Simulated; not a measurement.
# Sr2Zn4, PBE: a self-consistent calculation at fixed positions

Program: an electronic-structure code (development build), plane waves with its own PAW datasets. The cell is strained, with displaced atoms. It was generated, and needn't be a real material.

## Input

Lengths are in Å, energies in eV and positions fractional. Keys for the starting density, mixing and convergence are left out.

```yaml
crystal:
  lattice:
    - [-2.397403, 3.884313, 3.963954]
    - [4.619174, -0.077761, -0.02982]
    - [2.270567, 3.875175, -4.032359]
  atoms:
    - { symbol: Sr, position: [0.316219, 0.075447, 0.198867] }
    - { symbol: Sr, position: [0.685649, 0.970107, 0.791639] }
    - { symbol: Zn, position: [0.268457, 0.303696, 0.615776] }
    - { symbol: Zn, position: [0.892518, 0.317224, 0.23115] }
    - { symbol: Zn, position: [0.753633, 0.681571, 0.379149] }
    - { symbol: Zn, position: [0.105921, 0.656731, 0.792755] }
kpoints:
  mp_grid: { grid: [3, 5, 3], shift: [0.5, 0.5, 0.5] }
magnetization:
  spin_polarized: false
scf:
  occupations: { method: fermi_dirac }
  lower_state_search: "off"
hamiltonian:
  pseudopotentials: { kind: paw }
  xc: pbe
basis:
  ecutwfc: 420
```

## Result

- Free energy: -20365.9327 eV per cell, -3394.3221 eV per atom (its zero depends on the PAW datasets)
- Energy extrapolated to zero smearing: -20365.8740 eV per cell
- Valence electrons: 68
- k-points at the start of the run: 23
- Spin: not polarised

Electrons near each atom are the smooth valence density's integral over a sphere (radii in Å: Sr 1.40, Zn 1.40). The spheres may overlap, only waves up to 11 Å⁻¹ are summed, and the values aren't ionic charges.

| Atom | Electrons |
|---|---|
| Sr 1 | 8.04 |
| Sr 2 | 8.05 |
| Zn 3 | 11.16 |
| Zn 4 | 11.24 |
| Zn 5 | 11.20 |
| Zn 6 | 11.20 |

Long-wave Fourier components of the smooth valence density, as its integral over the cell times exp(-iG·r), in electrons:

| h k l | d, Å | Re | Im |
|---|---|---|---|
| 0 0 1 | 5.606 | -7.29 | -0.43 |
| 1 0 0 | 5.508 | 9.72 | 0.20 |
| 1 -1 0 | 4.027 | -0.61 | -0.88 |
| 1 -1 -1 | 4.017 | -8.45 | 2.47 |
| 1 0 -1 | 3.982 | -11.8 | 0.01 |
| 0 1 0 | 3.972 | -5.10 | -2.76 |
| 0 1 1 | 3.910 | -1.44 | 1.01 |
| 1 0 1 | 3.878 | 16.3 | -2.05 |
| 2 -1 -1 | 2.835 | -18.4 | 2.21 |
| 0 1 -1 | 2.829 | 11.5 | 0.93 |
| 1 -1 1 | 2.828 | -19.9 | -0.38 |
| 1 -1 -2 | 2.818 | 12.7 | 1.84 |
| 2 -1 0 | 2.818 | -18.5 | -0.70 |
| 0 0 2 | 2.803 | -20.6 | 1.87 |

This state isn't known to be the ground state.
